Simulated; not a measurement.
# VK3O8C, RPBE: a self-consistent calculation at fixed positions

Program: an electronic-structure code (development build), plane waves with its own PAW datasets. The cell is disordered. It was generated, and needn't be a real material.

## Input

Lengths are in Å, energies in eV and positions fractional. Keys for the starting density, mixing and convergence are left out.

```yaml
crystal:
  lattice:
    - [5.485251, -0.900203, -0.551519]
    - [-0.857976, 7.044741, 0.426632]
    - [0.112321, 0.12308, 5.835137]
  atoms:
    - { symbol: V, position: [0.765672, 0.82028, 0.349209] }
    - { symbol: K, position: [0.238958, 0.236299, 0.361416] }
    - { symbol: K, position: [0.54321, 0.554951, 0.885504] }
    - { symbol: K, position: [0.826138, 0.0858, 0.834831] }
    - { symbol: O, position: [0.31234, 0.865486, 0.005444] }
    - { symbol: O, position: [0.882599, 0.386376, 0.123427] }
    - { symbol: O, position: [0.207663, 0.841883, 0.393743] }
    - { symbol: O, position: [0.027771, 0.77442, 0.814382] }
    - { symbol: O, position: [0.328113, 0.675151, 0.23683] }
    - { symbol: O, position: [0.000272, 0.659743, 0.137182] }
    - { symbol: O, position: [0.729542, 0.372973, 0.52682] }
    - { symbol: O, position: [0.632767, 0.11292, 0.243996] }
    - { symbol: C, position: [0.184228, 0.582912, 0.525918] }
kpoints:
  mp_grid: { grid: [4, 3, 3], shift: [0.5, 0.5, 0.0] }
magnetization:
  spin_polarized: false
scf:
  occupations: { method: cold, width: 0.1133 }
  lower_state_search: "off"
hamiltonian:
  pseudopotentials: { kind: paw }
  xc: rpbe
basis:
  ecutwfc: 420
```

## Result

- Free energy: -12318.6326 eV per cell, -947.5871 eV per atom (its zero depends on the PAW datasets)
- Energy extrapolated to zero smearing: -12318.6299 eV per cell
- Valence electrons: 92
- k-points at the start of the run: 18
- Spin: not polarised

Electrons near each atom are the smooth valence density's integral over a sphere (radii in Å: V 1.40, K 1.40, O 0.95, C 1.06). The spheres may overlap, only waves up to 11 Å⁻¹ are summed, and the values aren't ionic charges.

| Atom | Electrons |
|---|---|
| V 1 | 11.44 |
| K 2 | 7.86 |
| K 3 | 7.87 |
| K 4 | 7.86 |
| O 5 | 5.28 |
| O 6 | 5.28 |
| O 7 | 5.36 |
| O 8 | 5.28 |
| O 9 | 5.39 |
| O 10 | 5.29 |
| O 11 | 5.29 |
| O 12 | 5.30 |
| C 13 | 3.00 |

Long-wave Fourier components of the smooth valence density, as its integral over the cell times exp(-iG·r), in electrons:

| h k l | d, Å | Re | Im |
|---|---|---|---|
| 0 1 0 | 6.805 | 0.00 | 15.9 |
| 0 0 1 | 5.808 | 0.78 | -19.7 |
| 1 0 0 | 5.345 | 6.47 | 6.41 |
| 1 -1 0 | 4.925 | -8.22 | -2.39 |
| 0 1 1 | 4.549 | 2.64 | 2.12 |
| 0 1 -1 | 4.297 | -5.77 | 6.49 |
| 1 0 -1 | 4.064 | 4.06 | 0.31 |
| 1 -1 -1 | 3.957 | -8.54 | -5.14 |
| 1 0 1 | 3.814 | -3.36 | 1.74 |
| 1 1 0 | 3.728 | 10.3 | 5.85 |
| 1 -1 1 | 3.583 | -6.07 | 6.86 |
| 0 2 0 | 3.403 | -12.9 | 2.61 |
| 1 -2 0 | 3.321 | -5.28 | 2.86 |
| 1 1 -1 | 3.156 | 4.97 | -18.3 |

This state isn't known to be the ground state.
